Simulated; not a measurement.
# SbC4N4, r2SCAN: a self-consistent calculation at fixed positions

Program: an electronic-structure code (development build), plane waves with its own PAW datasets. The system is an isolated atom, molecule or cluster in a periodic box.

## Input

Lengths are in Å, energies in eV and positions fractional. Keys for the starting density, mixing and convergence are left out.

```yaml
crystal:
  lattice:
    - [16.876555, 0.0, 0.0]
    - [0.0, 16.792468, 0.0]
    - [0.0, 0.0, 16.55205]
  atoms:
    - { symbol: Sb, position: [0.513755016, 0.534957894, 0.46155501] }
    - { symbol: C, position: [0.60504155, 0.618215598, 0.403857165] }
    - { symbol: "N", position: [0.653616662, 0.651882183, 0.374717018] }
    - { symbol: C, position: [0.553005714, 0.420049752, 0.456924105] }
    - { symbol: "N", position: [0.577353403, 0.348117817, 0.454081546] }
    - { symbol: C, position: [0.408209907, 0.547034319, 0.386761128] }
    - { symbol: "N", position: [0.346383338, 0.558985336, 0.353174222] }
    - { symbol: C, position: [0.492565657, 0.576806301, 0.581716239] }
    - { symbol: "N", position: [0.481944401, 0.594343189, 0.646825778] }
kpoints:
  mp_grid: { grid: [1, 1, 1], shift: [0.0, 0.0, 0.0] }
magnetization:
  spin_polarized: false
scf:
  occupations: { method: fermi_dirac }
  lower_state_search: "off"
hamiltonian:
  pseudopotentials: { kind: paw }
  xc: r2scan
basis:
  ecutwfc: 500
```

## Result

- Free energy: -9033.0854 eV per cell, -1003.6762 eV per atom (its zero depends on the PAW datasets)
- Energy extrapolated to zero smearing: -9033.0112 eV per cell
- Valence electrons: 51
- k-points at the start of the run: 1
- Spin: not polarised

Electrons near each atom are the smooth valence density's integral over a sphere (radii in Å: Sb 1.40, C 1.06, N 1.02). The spheres may overlap, only waves up to 11 Å⁻¹ are summed, and the values aren't ionic charges.

| Atom | Electrons |
|---|---|
| Sb 1 | 13.22 |
| C 2 | 4.80 |
| N 3 | 5.35 |
| C 4 | 4.29 |
| N 5 | 4.87 |
| C 6 | 4.48 |
| N 7 | 5.08 |
| C 8 | 4.77 |
| N 9 | 5.26 |

Long-wave Fourier components of the smooth valence density, as its integral over the cell times exp(-iG·r), in electrons:

| h k l | d, Å | Re | Im |
|---|---|---|---|
| 1 0 0 | 16.877 | -43.3 | 4.40 |
| 0 1 0 | 16.793 | -42.1 | 11.6 |
| 0 0 1 | 16.552 | -41.6 | -12.3 |
| 1 1 0 | 11.904 | 36.0 | -9.84 |
| 1 -1 0 | 11.904 | 36.5 | 7.35 |
| 1 0 1 | 11.817 | 37.5 | 2.86 |
| 1 0 -1 | 11.817 | 34.6 | -12.7 |
| 0 1 1 | 11.788 | 37.0 | 2.28 |
| 0 1 -1 | 11.788 | 31.9 | -17.2 |
| 1 1 1 | 9.664 | -30.5 | 2.98 |
| 1 1 -1 | 9.664 | -30.3 | 12.7 |
| 1 -1 1 | 9.664 | -29.6 | -10.9 |
| 1 -1 -1 | 9.664 | -30.9 | 4.34 |
| 2 0 0 | 8.438 | 26.0 | -7.36 |

This state isn't known to be the ground state.
